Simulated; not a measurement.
# S8Lu4Au2, a composed functional: a self-consistent calculation at fixed positions

Program: an electronic-structure code (development build), plane waves with its own PAW datasets. The cell is a known structure type with other elements put in, then strained and with its atoms displaced. It was generated, and needn't be a real material.

## Input

Lengths are in Å, energies in eV and positions fractional. Keys for the starting density, mixing and convergence are left out.

```yaml
crystal:
  lattice:
    - [0.018935, 5.534491, 5.384972]
    - [5.344656, 0.079974, 5.323933]
    - [5.300413, 5.429208, 0.124217]
  atoms:
    - { symbol: S, position: [0.396156, 0.365364, 0.362548] }
    - { symbol: S, position: [0.428898, 0.855866, 0.864506] }
    - { symbol: S, position: [0.394418, 0.391191, 0.848769] }
    - { symbol: S, position: [0.894787, 0.349543, 0.84905] }
    - { symbol: S, position: [0.853154, 0.352428, 0.399543] }
    - { symbol: S, position: [0.886555, 0.86952, 0.858165] }
    - { symbol: S, position: [0.407551, 0.868724, 0.338339] }
    - { symbol: S, position: [0.878081, 0.843708, 0.377115] }
    - { symbol: Lu, position: [0.599392, 0.631833, 0.62448] }
    - { symbol: Lu, position: [0.106432, 0.648805, 0.606052] }
    - { symbol: Lu, position: [0.64036, 0.605637, 0.149534] }
    - { symbol: Lu, position: [0.619163, 0.112599, 0.656302] }
    - { symbol: Au, position: [0.997297, 0.004291, 0.99566] }
    - { symbol: Au, position: [0.225875, 0.285157, 0.263077] }
kpoints:
  mp_grid: { grid: [3, 3, 3], shift: [0.5, 0.5, 0.0] }
magnetization:
  spin_polarized: false
scf:
  occupations: { method: fermi_dirac }
  lower_state_search: "off"
hamiltonian:
  pseudopotentials: { kind: paw }
  xc: { exchange: rpbe, correlation: pbe }
basis:
  ecutwfc: 420
```

## Result

- Free energy: -92565.7184 eV per cell, -6611.8370 eV per atom (its zero depends on the PAW datasets)
- Energy extrapolated to zero smearing: -92565.5923 eV per cell
- Valence electrons: 186
- k-points at the start of the run: 14
- Spin: not polarised

Electrons near each atom are the smooth valence density's integral over a sphere (radii in Å: S 1.32, Lu 1.40, Au 1.40). The spheres may overlap, only waves up to 11 Å⁻¹ are summed, and the values aren't ionic charges.

| Atom | Electrons |
|---|---|
| S 1 | 5.55 |
| S 2 | 5.55 |
| S 3 | 5.56 |
| S 4 | 5.60 |
| S 5 | 5.61 |
| S 6 | 5.56 |
| S 7 | 5.50 |
| S 8 | 5.55 |
| Lu 9 | 23.12 |
| Lu 10 | 22.93 |
| Lu 11 | 23.06 |
| Lu 12 | 23.12 |
| Au 13 | 18.11 |
| Au 14 | 17.97 |

Long-wave Fourier components of the smooth valence density, as its integral over the cell times exp(-iG·r), in electrons:

| h k l | d, Å | Re | Im |
|---|---|---|---|
| 1 1 1 | 6.261 | -16.2 | -10.6 |
| 1 0 0 | 6.229 | -14.3 | 18.2 |
| 0 1 0 | 6.138 | -16.4 | 17.4 |
| 0 0 1 | 6.070 | -18.5 | 15.1 |
| 1 0 1 | 5.439 | -1.13 | -1.01 |
| 0 1 1 | 5.313 | 4.26 | 5.01 |
| 1 1 0 | 5.290 | 1.75 | 1.06 |
| 2 1 1 | 3.859 | 28.9 | -13.2 |
| 1 -1 0 | 3.810 | 27.0 | 2.78 |
| 1 1 2 | 3.791 | 26.6 | -0.96 |
| 1 2 1 | 3.771 | 26.4 | -8.78 |
| 0 1 -1 | 3.728 | 28.0 | -17.3 |
| 1 0 -1 | 3.726 | 26.1 | 6.90 |
| 2 0 1 | 3.297 | 24.6 | 49.9 |

This state isn't known to be the ground state.
